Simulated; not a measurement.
# MgF6Sn, PBE: a self-consistent calculation at fixed positions

Program: an electronic-structure code (development build), plane waves with its own PAW datasets. The cell is a known structure type with other elements put in, at an estimated volume. It was generated, and needn't be a real material.

## Input

Lengths are in Å, energies in eV and positions fractional. Keys for the starting density, mixing and convergence are left out.

```yaml
crystal:
  lattice:
    - [5.233317, 0.0, 0.0]
    - [-2.616658, 4.532187, 0.0]
    - [-2.616658, 1.510729, 4.615603]
  atoms:
    - { symbol: Mg, position: [0.5, 0.5, 0.5] }
    - { symbol: F, position: [0.421, 0.981, 0.249] }
    - { symbol: F, position: [0.019, 0.191, 0.249] }
    - { symbol: F, position: [0.809, 0.579, 0.249] }
    - { symbol: F, position: [0.579, 0.019, 0.751] }
    - { symbol: F, position: [0.981, 0.809, 0.751] }
    - { symbol: F, position: [0.191, 0.421, 0.751] }
    - { symbol: Sn, position: [0.0, 0.0, 0.0] }
kpoints:
  mp_grid: { grid: [4, 4, 4], shift: [0.0, 0.0, 0.5] }
magnetization:
  spin_polarized: false
scf:
  occupations: { method: fermi_dirac }
  lower_state_search: "off"
hamiltonian:
  pseudopotentials: { kind: paw }
  xc: pbe
basis:
  ecutwfc: 420
```

## Result

- Free energy: -12802.4063 eV per cell, -1600.3008 eV per atom (its zero depends on the PAW datasets)
- Energy extrapolated to zero smearing: -12802.4063 eV per cell
- Valence electrons: 66
- k-points at the start of the run: 12
- Spin: not polarised

Electrons near each atom are the smooth valence density's integral over a sphere (radii in Å: Mg 1.40, F 0.96, Sn 1.40). The spheres may overlap, only waves up to 11 Å⁻¹ are summed, and the values aren't ionic charges.

| Atom | Electrons |
|---|---|
| Mg 1 | 8.47 |
| F 2 | 6.71 |
| F 3 | 6.71 |
| F 4 | 6.71 |
| F 5 | 6.71 |
| F 6 | 6.71 |
| F 7 | 6.71 |
| Sn 8 | 12.83 |

Long-wave Fourier components of the smooth valence density, as its integral over the cell times exp(-iG·r), in electrons:

| h k l | d, Å | Re | Im |
|---|---|---|---|
| 0 0 1 | 4.616 | 2.63 | 0.00 |
| 0 1 0 | 4.307 | 8.22 | 0.00 |
| 1 0 0 | 4.307 | 8.22 | 0.00 |
| 1 -1 -1 | 4.307 | 8.22 | 0.00 |
| 0 1 1 | 3.792 | 12.8 | 0.00 |
| 1 0 -1 | 3.792 | 12.8 | 0.00 |
| 1 -1 0 | 3.792 | 12.8 | 0.00 |
| 0 1 -1 | 2.751 | 17.8 | 0.00 |
| 1 0 1 | 2.751 | 17.8 | 0.00 |
| 1 -1 -2 | 2.751 | 17.8 | 0.00 |
| 1 1 0 | 2.617 | 0.31 | 0.00 |
| 1 -2 -1 | 2.617 | 0.31 | 0.00 |
| 2 -1 -1 | 2.617 | 0.31 | 0.00 |
| 0 1 2 | 2.363 | -4.41 | 0.00 |

This state isn't known to be the ground state.
